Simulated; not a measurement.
# Cu2Ga2O4, r2SCAN: a self-consistent calculation at fixed positions

Program: an electronic-structure code (development build), plane waves with its own PAW datasets. The cell is a known structure type with other elements put in, then strained and with its atoms displaced. It was generated, and needn't be a real material.

## Input

Lengths are in Å, energies in eV and positions fractional. Keys for the starting density, mixing and convergence are left out.

```yaml
crystal:
  lattice:
    - [1.65141, 2.742484, -0.052161]
    - [-1.611327, 2.719343, -0.122583]
    - [0.248825, -0.356476, 11.345316]
  atoms:
    - { symbol: Cu, position: [0.342092, 0.32182, 0.24792] }
    - { symbol: Cu, position: [0.665798, 0.682512, 0.748291] }
    - { symbol: Ga, position: [0.001945, 0.993713, 0.999521] }
    - { symbol: Ga, position: [0.98057, 0.017371, 0.499769] }
    - { symbol: O, position: [0.334374, 0.349, 0.081732] }
    - { symbol: O, position: [0.662576, 0.688175, 0.585569] }
    - { symbol: O, position: [0.331056, 0.349855, 0.402039] }
    - { symbol: O, position: [0.655811, 0.674828, 0.906001] }
kpoints:
  mp_grid: { grid: [6, 6, 2], shift: [0.0, 0.0, 0.0] }
magnetization:
  spin_polarized: false
scf:
  occupations: { method: methfessel_paxton, width: 0.2634 }
  lower_state_search: "off"
hamiltonian:
  pseudopotentials: { kind: paw }
  xc: r2scan
basis:
  ecutwfc: 500
```

## Result

- Free energy: -23117.6294 eV per cell, -2889.7037 eV per atom (its zero depends on the PAW datasets)
- Energy extrapolated to zero smearing: -23117.6336 eV per cell
- Valence electrons: 88
- k-points at the start of the run: 40
- Spin: not polarised

Electrons near each atom are the smooth valence density's integral over a sphere (radii in Å: Cu 1.40, Ga 1.40, O 0.95). The spheres may overlap, only waves up to 11 Å⁻¹ are summed, and the values aren't ionic charges.

| Atom | Electrons |
|---|---|
| Cu 1 | 19.10 |
| Cu 2 | 19.06 |
| Ga 3 | 12.18 |
| Ga 4 | 12.08 |
| O 5 | 5.73 |
| O 6 | 5.73 |
| O 7 | 5.73 |
| O 8 | 5.73 |

Long-wave Fourier components of the smooth valence density, as the integral over the cell of the density times exp(-iG·r), in electrons:

| h k l | d, Å | Re | Im |
|---|---|---|---|
| 0 0 1 | 11.320 | 0.21 | 0.02 |
| 0 0 2 | 5.660 | -2.70 | 0.07 |
| 0 0 3 | 3.773 | 0.62 | 0.13 |
| 0 0 4 | 2.830 | 35.1 | -0.14 |
| 1 0 0 | 2.819 | -6.52 | 1.09 |
| 0 1 0 | 2.778 | -3.29 | 0.39 |
| 0 1 -1 | 2.743 | 32.6 | -0.58 |
| 1 0 1 | 2.739 | -31.6 | -1.38 |
| 1 0 -1 | 2.732 | 31.1 | -2.17 |
| 1 1 0 | 2.727 | -6.17 | 1.51 |
| 1 1 -1 | 2.690 | -30.4 | 1.91 |
| 0 1 1 | 2.655 | -32.6 | 1.61 |
| 1 1 1 | 2.613 | 30.6 | -0.91 |
| 0 1 -2 | 2.566 | 24.2 | -0.16 |

This state isn't known to be the ground state.
